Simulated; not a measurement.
# Bi2Al2S3, r2SCAN: a self-consistent calculation at fixed positions

Program: an electronic-structure code (development build), plane waves with its own PAW datasets. The cell is a crystal's, with a point defect. It was generated, and needn't be a real material.

## Input

Lengths are in Å, energies in eV and positions fractional. Keys for the starting density, mixing and convergence are left out.

```yaml
crystal:
  lattice:
    - [0.035194, 5.970147, 0.068368]
    - [6.022908, 0.035194, 0.026893]
    - [3.004826, 2.941085, -5.423914]
  atoms:
    - { symbol: Bi, position: [0.007367, 0.011144, 0.985129] }
    - { symbol: Bi, position: [0.750889, 0.256006, 0.507641] }
    - { symbol: Al, position: [0.511531, 0.499989, 0.98665] }
    - { symbol: Al, position: [0.263491, 0.756567, 0.489573] }
    - { symbol: S, position: [0.385914, 0.427941, 0.748948] }
    - { symbol: S, position: [0.567706, 0.138502, 0.258559] }
    - { symbol: S, position: [0.175409, 0.627776, 0.23676] }
kpoints:
  mp_grid: { grid: [4, 4, 4], shift: [0.0, 0.5, 0.5] }
magnetization:
  spin_polarized: false
scf:
  occupations: { method: fermi_dirac }
  lower_state_search: "off"
hamiltonian:
  pseudopotentials: { kind: paw }
  xc: r2scan
basis:
  ecutwfc: 500
```

## Result

- Free energy: -28619.9101 eV per cell, -4088.5586 eV per atom (its zero depends on the PAW datasets)
- Energy extrapolated to zero smearing: -28619.8448 eV per cell
- Valence electrons: 54
- k-points at the start of the run: 32
- Spin: not polarised

Electrons near each atom are the smooth valence density's integral over a sphere (radii in Å: Bi 1.40, Al 1.40, S 1.32). The spheres may overlap, only waves up to 11 Å⁻¹ are summed, and the values aren't ionic charges.

| Atom | Electrons |
|---|---|
| Bi 1 | 12.70 |
| Bi 2 | 12.73 |
| Al 3 | 2.09 |
| Al 4 | 1.94 |
| S 5 | 5.46 |
| S 6 | 5.43 |
| S 7 | 5.39 |

Long-wave Fourier components of the smooth valence density, as its integral over the cell times exp(-iG·r), in electrons:

| h k l | d, Å | Re | Im |
|---|---|---|---|
| 0 0 1 | 5.470 | 0.09 | -2.87 |
| 0 1 0 | 5.295 | 5.44 | -13.1 |
| 1 0 0 | 5.290 | 4.58 | 4.58 |
| 0 1 1 | 5.257 | 12.4 | 6.85 |
| 1 0 1 | 5.191 | 10.6 | -11.2 |
| 1 1 1 | 4.264 | 4.10 | 2.19 |
| 1 -1 0 | 4.215 | -3.44 | 0.31 |
| 1 1 0 | 3.400 | 20.4 | 7.40 |
| 1 -1 -1 | 3.355 | 19.9 | -8.65 |
| 1 1 2 | 3.327 | 17.3 | -9.56 |
| 1 -1 1 | 3.323 | 17.2 | 9.80 |
| 1 0 -1 | 3.144 | 7.86 | -8.29 |
| 0 1 -1 | 3.132 | 6.24 | 9.06 |
| 0 1 2 | 3.108 | 9.59 | -4.94 |

This state isn't known to be the ground state.
